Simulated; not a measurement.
# Pr4Au2P4O2, a composed functional: a self-consistent calculation at fixed positions

Program: an electronic-structure code (development build), plane waves with its own PAW datasets. The cell is a slab in vacuum. It was generated, and needn't be a real material.

## Input

Lengths are in Å, energies in eV and positions fractional. Keys for the starting density, mixing and convergence are left out.

```yaml
crystal:
  lattice:
    - [7.584991, 0.0, 0.0]
    - [0.243568, 7.974744, 0.0]
    - [0.0, 0.0, 18.44647]
  atoms:
    - { symbol: Pr, position: [0.355164, 0.884815, 0.064389], spin: 2.0 }
    - { symbol: Pr, position: [0.782996, 0.920596, 0.137355], spin: 2.0 }
    - { symbol: Pr, position: [0.856496, 0.444407, 0.190348], spin: 2.0 }
    - { symbol: Pr, position: [0.27823, 0.371798, 0.008801], spin: 2.0 }
    - { symbol: Au, position: [0.22308, 0.554406, 0.1658] }
    - { symbol: Au, position: [0.902151, 0.262935, 0.043328] }
    - { symbol: P, position: [0.104546, 0.160185, 0.126504] }
    - { symbol: P, position: [0.019539, 0.661007, 0.078766] }
    - { symbol: P, position: [0.532581, 0.534204, 0.124167] }
    - { symbol: P, position: [0.599251, 0.281163, 0.084463] }
    - { symbol: O, position: [0.643502, 0.895357, 0.031998] }
    - { symbol: O, position: [0.475528, 0.919012, 0.17331] }
kpoints:
  mp_grid: { grid: [3, 3, 1], shift: [0.5, 0.5, 0.0] }
magnetization:
  spin_polarized: true
scf:
  occupations: { method: fermi_dirac }
hamiltonian:
  pseudopotentials: { kind: paw }
  xc: { exchange: slater, correlation: lyp }
basis:
  ecutwfc: 420
```

## Result

- Free energy: -56172.0492 eV per cell, -4681.0041 eV per atom (its zero depends on the PAW datasets)
- Energy extrapolated to zero smearing: -56171.3036 eV per cell
- Valence electrons: 122
- k-points at the start of the run: 5
- Spin: collinear
- Total spin moment of the cell: about 8.1 μB

Electrons near each atom are the smooth valence density's integral over a sphere (radii in Å: Pr 1.40, Au 1.40, P 1.39, O 0.95). The spheres may overlap, only waves up to 11 Å⁻¹ are summed, and the values aren't ionic charges. The spin moments are the program's own, from other spheres that don't overlap.

| Atom | Electrons | Spin moment, μB |
|---|---|---|
| Pr 1 | 10.45 | 1.72 |
| Pr 2 | 10.42 | 1.76 |
| Pr 3 | 10.46 | 2.16 |
| Pr 4 | 10.42 | 2.26 |
| Au 5 | 17.89 | -0.02 |
| Au 6 | 17.96 | -0.02 |
| P 7 | 4.44 | -0.06 |
| P 8 | 4.41 | -0.06 |
| P 9 | 4.56 | -0.04 |
| P 10 | 4.59 | -0.04 |
| O 11 | 5.50 | -0.10 |
| O 12 | 5.46 | -0.12 |

Long-wave Fourier components of the smooth valence density, as its integral over the cell times exp(-iG·r), in electrons:

| h k l | d, Å | Re | Im |
|---|---|---|---|
| 0 0 1 | 18.447 | 88.7 | -66.6 |
| 0 0 2 | 9.223 | 22.7 | -78.5 |
| 0 1 0 | 7.975 | -13.2 | -7.54 |
| 1 0 0 | 7.582 | 8.15 | -3.34 |
| 0 1 1 | 7.320 | -0.21 | 0.93 |
| 0 1 -1 | 7.320 | -8.49 | -21.7 |
| 1 0 1 | 7.012 | 4.33 | -7.67 |
| 1 0 -1 | 7.012 | 5.93 | 2.67 |
| 0 0 3 | 6.149 | -16.1 | -41.2 |
| 0 1 2 | 6.032 | 13.2 | -10.3 |
| 0 1 -2 | 6.032 | 6.87 | -22.1 |
| 1 0 2 | 5.857 | -0.16 | -5.02 |
| 1 0 -2 | 5.857 | 0.48 | 4.75 |
| 1 1 0 | 5.580 | -5.71 | -1.19 |

This state isn't known to be the ground state. An open f shell has many self-consistent states, and a run often ends in a higher one.
